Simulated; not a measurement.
# CeO3V, PBE with spin-orbit coupling: a self-consistent calculation at fixed positions

Program: an electronic-structure code (development build), plane waves with its own PAW datasets. The cell matches entry 4124857 of the Crystallography Open Database, at 0.987 times its volume per atom.

## Input

Lengths are in Å, energies in eV and positions fractional. Keys for the starting density, mixing and convergence are left out.

```yaml
crystal:
  lattice:
    - [3.882593, 0.0, 0.0]
    - [0.0, 3.882593, 0.0]
    - [0.0, 0.0, 3.882593]
  atoms:
    - { symbol: Ce, position: [0.0, 0.0, 0.0], spin: 1, spin_axis: [1.0, 0.0, 0.0] }
    - { symbol: O, position: [0.5, 0.5, 0.0] }
    - { symbol: O, position: [0.0, 0.5, 0.5] }
    - { symbol: O, position: [0.5, 0.0, 0.5] }
    - { symbol: V, position: [0.5, 0.5, 0.5], spin: 2, spin_axis: [1.0, 0.0, 0.0] }
kpoints:
  mp_grid: { grid: [5, 5, 5], shift: [0.0, 0.0, 0.0] }
magnetization:
  noncollinear: true
  spin_orbit: true
scf:
  occupations: { method: gaussian, width: 0.0112 }
hamiltonian:
  pseudopotentials: { kind: paw_fr }
  xc: pbe
basis:
  ecutwfc: 420
```

## Result

- Free energy: -11202.7115 eV per cell, -2240.5423 eV per atom (its zero depends on the PAW datasets)
- Energy extrapolated to zero smearing: -11202.7113 eV per cell
- Valence electrons: 43
- k-points at the start of the run: 18
- Spin: spinor wavefunctions
- Total spin moment of the cell: about (2.7, 0.0, 0.0) μB

Electrons near each atom are the smooth valence density's integral over a sphere (radii in Å: Ce 1.40, O 0.95, V 1.40). The spheres may overlap, only waves up to 11 Å⁻¹ are summed, and the values aren't ionic charges. The spin moments are the program's own, under a smooth weight round each atom that overlaps its neighbours', so an atom can show some of a neighbour's spin and they needn't add up to the total.

| Atom | Electrons | Spin moment (x, y, z), μB |
|---|---|---|
| Ce 1 | 9.25 | 0.96, 0.00, 0.00 |
| O 2 | 5.74 | 0.18, 0.00, 0.00 |
| O 3 | 5.74 | 0.18, 0.00, 0.00 |
| O 4 | 5.74 | 0.18, 0.00, 0.00 |
| V 5 | 13.46 | 1.28, 0.00, 0.00 |

Long-wave Fourier components of the smooth valence density, as the integral over the cell of the density times exp(-iG·r), in electrons:

| h k l | d, Å | Re | Im |
|---|---|---|---|
| 0 0 1 | 3.883 | -8.24 | 0.00 |
| 0 1 0 | 3.883 | -8.24 | 0.00 |
| 1 0 0 | 3.883 | -8.25 | 0.00 |
| 0 1 1 | 2.745 | 7.49 | 0.00 |
| 0 1 -1 | 2.745 | 7.49 | 0.00 |
| 1 0 1 | 2.745 | 7.47 | 0.00 |
| 1 0 -1 | 2.745 | 7.47 | 0.00 |
| 1 1 0 | 2.745 | 7.47 | 0.00 |
| 1 -1 0 | 2.745 | 7.47 | 0.00 |
| 1 1 1 | 2.242 | 6.47 | 0.00 |
| 1 1 -1 | 2.242 | 6.47 | 0.00 |
| 1 -1 1 | 2.242 | 6.47 | 0.00 |
| 1 -1 -1 | 2.242 | 6.47 | 0.00 |
| 0 0 2 | 1.941 | 15.6 | 0.00 |

A later search on this cell and these settings reached a state 12 meV per atom lower, so the state above isn't the ground state. An open f shell has many self-consistent states, and a run often ends in a higher one.
